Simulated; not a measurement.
# PLiS4Zn, r2SCAN: a self-consistent calculation at fixed positions

Program: an electronic-structure code (development build), plane waves with its own PAW datasets. The cell is a known structure type with other elements put in, at an estimated volume, with no exact symmetry. It was generated, and needn't be a real material.

## Input

Lengths are in Å, energies in eV and positions fractional. Keys for the starting density, mixing and convergence are left out.

```yaml
crystal:
  lattice:
    - [-0.00720321, 5.66349298, 0.00884644]
    - [5.67407327, -0.00720321, -0.00263601]
    - [2.83548201, 2.82127395, -4.40099102]
  atoms:
    - { symbol: P, position: [0.733831, 0.253556, 0.469464] }
    - { symbol: Li, position: [0.527374, 0.510749, 0.971528] }
    - { symbol: S, position: [0.4161, 0.9506, 0.725972] }
    - { symbol: S, position: [0.103878, 0.146176, 0.232897] }
    - { symbol: S, position: [0.865961, 0.332741, 0.755591] }
    - { symbol: S, position: [0.649868, 0.575761, 0.255604] }
    - { symbol: Zn, position: [0.009213, 0.009054, 0.993943] }
kpoints:
  mp_grid: { grid: [4, 4, 4], shift: [0.5, 0.0, 0.0] }
magnetization:
  spin_polarized: false
scf:
  occupations: { method: gaussian, width: 0.226 }
  lower_state_search: "off"
hamiltonian:
  pseudopotentials: { kind: paw }
  xc: r2scan
basis:
  ecutwfc: 500
```

## Result

- Free energy: -7917.1222 eV per cell, -1131.0175 eV per atom (its zero depends on the PAW datasets)
- Energy extrapolated to zero smearing: -7917.1222 eV per cell
- Valence electrons: 44
- k-points at the start of the run: 32
- Spin: not polarised

Electrons near each atom are the smooth valence density's integral over a sphere (radii in Å: P 1.39, Li 1.40, S 1.32, Zn 1.40). The spheres may overlap, only waves up to 11 Å⁻¹ are summed, and the values aren't ionic charges.

| Atom | Electrons |
|---|---|
| P 1 | 5.74 |
| Li 2 | 3.03 |
| S 3 | 5.80 |
| S 4 | 5.46 |
| S 5 | 5.40 |
| S 6 | 5.69 |
| Zn 7 | 11.77 |

Long-wave Fourier components of the smooth valence density, as the integral over the cell of the density times exp(-iG·r), in electrons:

| h k l | d, Å | Re | Im |
|---|---|---|---|
| 0 1 1 | 4.772 | 8.04 | 4.91 |
| 1 0 0 | 4.771 | 7.58 | 4.85 |
| 0 1 0 | 4.768 | 8.45 | -7.54 |
| 1 0 1 | 4.757 | 9.58 | -4.76 |
| 0 0 1 | 4.404 | 8.93 | 0.27 |
| 1 -1 0 | 4.013 | 8.68 | -1.31 |
| 1 1 1 | 4.003 | 8.42 | -3.47 |
| 1 -1 -1 | 2.971 | 12.7 | 9.19 |
| 1 1 0 | 2.965 | 11.1 | -10.6 |
| 1 -1 1 | 2.962 | 11.6 | -8.60 |
| 1 1 2 | 2.960 | 11.3 | 10.6 |
| 0 2 1 | 2.837 | 3.35 | -0.72 |
| 2 0 1 | 2.832 | 2.19 | 0.30 |
| 1 0 -1 | 2.610 | 6.58 | -0.27 |

This state isn't known to be the ground state.
